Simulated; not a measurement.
# Bi2O2Br2, PBE: a self-consistent calculation at fixed positions

Program: an electronic-structure code (development build), plane waves with its own PAW datasets. The cell is strained, with displaced atoms. It was generated, and needn't be a real material.

## Input

Lengths are in Å, energies in eV and positions fractional. Keys for the starting density, mixing and convergence are left out.

```yaml
crystal:
  lattice:
    - [3.905696, 0.038309, -0.04271]
    - [0.038309, 3.921528, 0.015953]
    - [-0.088361, 0.033006, 8.199709]
  atoms:
    - { symbol: Bi, position: [0.992061, 0.511971, 0.147088] }
    - { symbol: Bi, position: [0.503935, 0.988551, 0.850145] }
    - { symbol: O, position: [0.997821, 0.980049, 0.99725] }
    - { symbol: O, position: [0.479795, 0.49251, 0.992108] }
    - { symbol: Br, position: [0.015231, 0.505823, 0.647553] }
    - { symbol: Br, position: [0.50043, 0.982337, 0.338371] }
kpoints:
  mp_grid: { grid: [5, 5, 3], shift: [0.5, 0.0, 0.5] }
magnetization:
  spin_polarized: false
scf:
  occupations: { method: fermi_dirac }
  lower_state_search: "off"
hamiltonian:
  pseudopotentials: { kind: paw }
  xc: pbe
basis:
  ecutwfc: 420
```

## Result

- Free energy: -31495.8864 eV per cell, -5249.3144 eV per atom (its zero depends on the PAW datasets)
- Energy extrapolated to zero smearing: -31495.8864 eV per cell
- Valence electrons: 56
- k-points at the start of the run: 38
- Spin: not polarised

Electrons near each atom are the smooth valence density's integral over a sphere (radii in Å: Bi 1.40, O 0.95, Br 1.40). The spheres may overlap, only waves up to 11 Å⁻¹ are summed, and the values aren't ionic charges.

| Atom | Electrons |
|---|---|
| Bi 1 | 12.64 |
| Bi 2 | 12.66 |
| O 3 | 5.69 |
| O 4 | 5.68 |
| Br 5 | 6.06 |
| Br 6 | 6.07 |

Long-wave Fourier components of the smooth valence density, as its integral over the cell times exp(-iG·r), in electrons:

| h k l | d, Å | Re | Im |
|---|---|---|---|
| 0 0 1 | 8.198 | 20.4 | 0.23 |
| 0 0 2 | 4.099 | 1.17 | 0.28 |
| 0 1 0 | 3.921 | -0.07 | 2.45 |
| 1 0 0 | 3.904 | 0.02 | -0.24 |
| 1 0 -1 | 3.555 | -0.62 | 8.68 |
| 0 1 1 | 3.549 | 0.38 | 9.15 |
| 0 1 -1 | 3.526 | -0.11 | -7.39 |
| 1 0 1 | 3.496 | 0.41 | -8.51 |
| 1 0 -2 | 2.858 | 0.74 | 18.7 |
| 0 1 2 | 2.845 | -0.84 | 18.5 |
| 0 1 -2 | 2.821 | -0.51 | -18.5 |
| 1 0 2 | 2.797 | 0.72 | -19.3 |
| 1 1 0 | 2.794 | -10.9 | 1.23 |
| 1 -1 0 | 2.740 | -10.4 | 0.08 |

This state isn't known to be the ground state.
